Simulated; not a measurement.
# Fe4Sb4S4, PBEsol: a self-consistent calculation at fixed positions

Program: an electronic-structure code (development build), plane waves with its own PAW datasets. The cell is strained, with displaced atoms. It was generated, and needn't be a real material.

## Input

Lengths are in Å, energies in eV and positions fractional. Keys for the starting density, mixing and convergence are left out.

```yaml
crystal:
  lattice:
    - [6.111654, 0.022223, -0.037488]
    - [0.021891, 5.998109, 0.018454]
    - [2.267591, 0.025725, 5.630066]
  atoms:
    - { symbol: Fe, position: [0.698595, 0.00658, 0.306649] }
    - { symbol: Fe, position: [0.30495, 0.514903, 0.195446] }
    - { symbol: Fe, position: [0.305686, 0.983562, 0.697923] }
    - { symbol: Fe, position: [0.703995, 0.480791, 0.801513] }
    - { symbol: Sb, position: [0.154632, 0.130677, 0.122306] }
    - { symbol: Sb, position: [0.84306, 0.622651, 0.365914] }
    - { symbol: Sb, position: [0.852208, 0.870395, 0.871283] }
    - { symbol: Sb, position: [0.156343, 0.360906, 0.633952] }
    - { symbol: S, position: [0.645789, 0.149045, 0.665953] }
    - { symbol: S, position: [0.359317, 0.643427, 0.828283] }
    - { symbol: S, position: [0.357595, 0.862298, 0.333765] }
    - { symbol: S, position: [0.6428, 0.352608, 0.170839] }
kpoints:
  mp_grid: { grid: [3, 3, 3], shift: [0.5, 0.0, 0.0] }
magnetization:
  spin_polarized: false
scf:
  occupations: { method: gaussian, width: 0.0477 }
  lower_state_search: "off"
hamiltonian:
  pseudopotentials: { kind: paw }
  xc: pbesol
basis:
  ecutwfc: 420
```

## Result

- Free energy: -46972.6980 eV per cell, -3914.3915 eV per atom (its zero depends on the PAW datasets)
- Energy extrapolated to zero smearing: -46972.6980 eV per cell
- Valence electrons: 148
- k-points at the start of the run: 14
- Spin: not polarised

Electrons near each atom are the smooth valence density's integral over a sphere (radii in Å: Fe 1.40, Sb 1.40, S 1.32). The spheres may overlap, only waves up to 11 Å⁻¹ are summed, and the values aren't ionic charges.

| Atom | Electrons |
|---|---|
| Fe 1 | 16.24 |
| Fe 2 | 16.14 |
| Fe 3 | 16.30 |
| Fe 4 | 16.20 |
| Sb 5 | 13.15 |
| Sb 6 | 13.16 |
| Sb 7 | 13.13 |
| Sb 8 | 13.15 |
| S 9 | 5.49 |
| S 10 | 5.48 |
| S 11 | 5.49 |
| S 12 | 5.49 |

Long-wave Fourier components of the smooth valence density, as its integral over the cell times exp(-iG·r), in electrons:

| h k l | d, Å | Re | Im |
|---|---|---|---|
| 0 1 0 | 5.998 | 0.29 | -0.72 |
| 1 0 0 | 5.683 | -1.73 | 0.19 |
| 0 0 1 | 5.644 | 0.47 | 0.58 |
| 1 0 1 | 5.037 | 2.19 | -0.22 |
| 1 1 0 | 4.135 | -12.6 | -1.37 |
| 0 1 1 | 4.123 | -0.18 | 0.59 |
| 1 -1 0 | 4.116 | 12.5 | -0.57 |
| 0 1 -1 | 4.098 | -2.88 | -0.68 |
| 1 1 1 | 3.875 | 42.1 | 1.00 |
| 1 -1 1 | 3.839 | 42.3 | -1.21 |
| 1 0 -1 | 3.424 | 0.36 | -1.60 |
| 2 0 1 | 3.024 | 0.16 | 0.36 |
| 1 0 2 | 3.006 | -35.7 | 0.02 |
| 0 2 0 | 2.999 | 40.2 | 1.95 |

This state isn't known to be the ground state.
